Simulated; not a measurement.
# F6KRbBi, r2SCAN: a self-consistent calculation at fixed positions

Program: an electronic-structure code (development build), plane waves with its own PAW datasets. The cell is a crystal's, with a point defect. It was generated, and needn't be a real material.

## Input

Lengths are in Å, energies in eV and positions fractional. Keys for the starting density, mixing and convergence are left out.

```yaml
crystal:
  lattice:
    - [-0.027883, 4.529775, 4.524437]
    - [4.537459, 0.010458, 4.486096]
    - [4.560846, 4.51482, -0.012929]
  atoms:
    - { symbol: F, position: [0.743104, 0.256707, 0.231012] }
    - { symbol: F, position: [0.224662, 0.786481, 0.24867] }
    - { symbol: F, position: [0.267437, 0.748865, 0.775269] }
    - { symbol: F, position: [0.766657, 0.233633, 0.747582] }
    - { symbol: F, position: [0.247309, 0.247874, 0.751201] }
    - { symbol: F, position: [0.752743, 0.75924, 0.261832] }
    - { symbol: K, position: [0.508654, 0.477411, 0.494715] }
    - { symbol: Rb, position: [0.248779, 0.244248, 0.25883] }
    - { symbol: Bi, position: [0.00113, 0.023475, 0.986097] }
kpoints:
  mp_grid: { grid: [4, 4, 4], shift: [0.5, 0.5, 0.0] }
magnetization:
  spin_polarized: false
scf:
  occupations: { method: fermi_dirac }
  lower_state_search: "off"
hamiltonian:
  pseudopotentials: { kind: paw }
  xc: r2scan
basis:
  ecutwfc: 500
```

## Result

- Free energy: -22094.9808 eV per cell, -2454.9979 eV per atom (its zero depends on the PAW datasets)
- Energy extrapolated to zero smearing: -22094.9189 eV per cell
- Valence electrons: 75
- k-points at the start of the run: 32
- Spin: not polarised

Electrons near each atom are the smooth valence density's integral over a sphere (radii in Å: F 0.96, K 1.40, Rb 1.40, Bi 1.40). The spheres may overlap, only waves up to 11 Å⁻¹ are summed, and the values aren't ionic charges.

| Atom | Electrons |
|---|---|
| F 1 | 6.71 |
| F 2 | 6.69 |
| F 3 | 6.67 |
| F 4 | 6.70 |
| F 5 | 6.72 |
| F 6 | 6.66 |
| K 7 | 8.08 |
| Rb 8 | 7.44 |
| Bi 9 | 12.62 |

Long-wave Fourier components of the smooth valence density, as its integral over the cell times exp(-iG·r), in electrons:

| h k l | d, Å | Re | Im |
|---|---|---|---|
| 1 0 0 | 5.263 | 5.23 | -6.16 |
| 0 0 1 | 5.239 | 5.14 | -5.87 |
| 1 1 1 | 5.220 | 7.46 | 4.74 |
| 0 1 0 | 5.204 | 6.72 | -9.22 |
| 0 1 1 | 4.563 | 23.7 | -0.34 |
| 1 0 1 | 4.517 | 23.7 | -0.71 |
| 1 1 0 | 4.511 | 23.8 | -2.12 |
| 1 0 -1 | 3.226 | 6.65 | -1.11 |
| 1 -1 0 | 3.212 | 7.20 | -0.57 |
| 1 1 2 | 3.209 | 7.21 | 0.64 |
| 2 1 1 | 3.201 | 6.37 | -0.69 |
| 1 2 1 | 3.190 | 6.38 | 0.73 |
| 0 1 -1 | 3.183 | 6.43 | -0.26 |
| 1 -1 -1 | 2.757 | 4.63 | 5.38 |

This state isn't known to be the ground state.
